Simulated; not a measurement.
# RuSr2H6, r2SCAN: a self-consistent calculation at fixed positions

Program: an electronic-structure code (development build), plane waves with its own PAW datasets. The cell is strained, with displaced atoms. It was generated, and needn't be a real material.

## Input

Lengths are in Å, energies in eV and positions fractional. Keys for the starting density, mixing and convergence are left out.

```yaml
crystal:
  lattice:
    - [-0.030162, 3.756005, 3.785138]
    - [3.732953, -0.022503, 3.77748]
    - [3.695597, 3.71099, 0.014853]
  atoms:
    - { symbol: Ru, position: [0.00272, 0.983684, 0.011438] }
    - { symbol: Sr, position: [0.251341, 0.26355, 0.26801] }
    - { symbol: Sr, position: [0.781729, 0.717845, 0.730215] }
    - { symbol: H, position: [0.819444, 0.22195, 0.222623] }
    - { symbol: H, position: [0.205803, 0.785077, 0.228701] }
    - { symbol: H, position: [0.198681, 0.78673, 0.781803] }
    - { symbol: H, position: [0.782931, 0.203245, 0.78836] }
    - { symbol: H, position: [0.190786, 0.230102, 0.782951] }
    - { symbol: H, position: [0.758475, 0.736484, 0.247285] }
kpoints:
  mp_grid: { grid: [4, 4, 4], shift: [0.5, 0.0, 0.5] }
magnetization:
  spin_polarized: false
scf:
  occupations: { method: fermi_dirac }
  lower_state_search: "off"
hamiltonian:
  pseudopotentials: { kind: paw }
  xc: r2scan
basis:
  ecutwfc: 500
```

## Result

- Free energy: -13102.2214 eV per cell, -1455.8024 eV per atom (its zero depends on the PAW datasets)
- Energy extrapolated to zero smearing: -13102.2214 eV per cell
- Valence electrons: 42
- k-points at the start of the run: 32
- Spin: not polarised

Electrons near each atom are the smooth valence density's integral over a sphere (radii in Å: Ru 1.40, Sr 1.40, H 0.66). The spheres may overlap, only waves up to 11 Å⁻¹ are summed, and the values aren't ionic charges.

| Atom | Electrons |
|---|---|
| Ru 1 | 15.92 |
| Sr 2 | 8.06 |
| Sr 3 | 8.07 |
| H 4 | 0.71 |
| H 5 | 0.77 |
| H 6 | 0.76 |
| H 7 | 0.73 |
| H 8 | 0.74 |
| H 9 | 0.67 |

Long-wave Fourier components of the smooth valence density, as the integral over the cell of the density times exp(-iG·r), in electrons:

| h k l | d, Å | Re | Im |
|---|---|---|---|
| 1 0 0 | 4.361 | 15.2 | -0.27 |
| 0 1 0 | 4.349 | 11.5 | 1.21 |
| 1 1 1 | 4.314 | 15.2 | 0.14 |
| 0 0 1 | 4.292 | 11.8 | -0.97 |
| 1 1 0 | 3.774 | 1.61 | 1.07 |
| 1 0 1 | 3.744 | 1.67 | 0.11 |
| 0 1 1 | 3.729 | 2.08 | -0.29 |
| 1 -1 0 | 2.666 | 15.1 | -2.19 |
| 2 1 1 | 2.666 | 15.2 | -1.85 |
| 1 2 1 | 2.655 | 14.8 | 0.99 |
| 0 1 -1 | 2.650 | 15.0 | 1.49 |
| 1 0 -1 | 2.650 | 15.1 | -0.57 |
| 1 1 2 | 2.619 | 14.6 | -0.48 |
| 2 1 0 | 2.278 | 6.98 | 0.25 |

This state isn't known to be the ground state.
